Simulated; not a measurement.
# Pb2O6Rb4, r2SCAN: a self-consistent calculation at fixed positions

Program: an electronic-structure code (development build), plane waves with its own PAW datasets. The cell is strained, with displaced atoms. It was generated, and needn't be a real material.

## Input

Lengths are in Å, energies in eV and positions fractional. Keys for the starting density, mixing and convergence are left out.

```yaml
crystal:
  lattice:
    - [5.44228, 3.751422, 0.011819]
    - [5.431528, -3.735873, 0.016904]
    - [-0.01593, 0.004079, -6.034671]
  atoms:
    - { symbol: Pb, position: [0.076306, 0.877177, 0.743233] }
    - { symbol: Pb, position: [0.891321, 0.117665, 0.252676] }
    - { symbol: O, position: [0.13642, 0.121071, 0.979899] }
    - { symbol: O, position: [0.859335, 0.843265, 0.475797] }
    - { symbol: O, position: [0.868943, 0.921841, 0.017343] }
    - { symbol: O, position: [0.137321, 0.085577, 0.51652] }
    - { symbol: O, position: [0.407407, 0.623499, 0.817154] }
    - { symbol: O, position: [0.600978, 0.388049, 0.362058] }
    - { symbol: Rb, position: [0.480408, 0.163872, 0.725758] }
    - { symbol: Rb, position: [0.547608, 0.799991, 0.231517] }
    - { symbol: Rb, position: [0.771205, 0.520852, 0.752238] }
    - { symbol: Rb, position: [0.199282, 0.515932, 0.192124] }
kpoints:
  mp_grid: { grid: [3, 3, 3], shift: [0.0, 0.5, 0.0] }
magnetization:
  spin_polarized: false
scf:
  occupations: { method: fermi_dirac }
  lower_state_search: "off"
hamiltonian:
  pseudopotentials: { kind: paw }
  xc: r2scan
basis:
  ecutwfc: 500
```

## Result

- Free energy: -40363.4291 eV per cell, -3363.6191 eV per atom (its zero depends on the PAW datasets)
- Energy extrapolated to zero smearing: -40363.4283 eV per cell
- Valence electrons: 100
- k-points at the start of the run: 14
- Spin: not polarised

Electrons near each atom are the smooth valence density's integral over a sphere (radii in Å: Pb 1.40, O 0.95, Rb 1.40). The spheres may overlap, only waves up to 11 Å⁻¹ are summed, and the values aren't ionic charges.

| Atom | Electrons |
|---|---|
| Pb 1 | 12.13 |
| Pb 2 | 12.18 |
| O 3 | 5.56 |
| O 4 | 5.59 |
| O 5 | 5.75 |
| O 6 | 5.62 |
| O 7 | 5.54 |
| O 8 | 5.52 |
| Rb 9 | 7.49 |
| Rb 10 | 7.51 |
| Rb 11 | 7.56 |
| Rb 12 | 7.49 |

Long-wave Fourier components of the smooth valence density, as its integral over the cell times exp(-iG·r), in electrons:

| h k l | d, Å | Re | Im |
|---|---|---|---|
| 1 0 0 | 6.175 | 14.0 | 3.63 |
| 0 1 0 | 6.159 | 17.3 | 3.49 |
| 0 0 1 | 6.035 | 0.33 | 1.15 |
| 1 1 0 | 5.437 | 22.0 | 1.27 |
| 1 0 -1 | 4.320 | -7.59 | -4.18 |
| 0 1 -1 | 4.319 | 6.79 | 2.24 |
| 1 0 1 | 4.312 | 10.9 | -6.09 |
| 0 1 1 | 4.301 | -8.16 | 2.66 |
| 1 1 -1 | 4.050 | -2.51 | -0.03 |
| 1 1 1 | 4.029 | 1.65 | -0.20 |
| 1 -1 0 | 3.744 | 22.0 | -0.59 |
| 2 1 0 | 3.266 | 7.05 | 3.26 |
| 1 2 0 | 3.259 | -0.99 | 0.41 |
| 1 -1 1 | 3.183 | 23.7 | 11.9 |

This state isn't known to be the ground state.
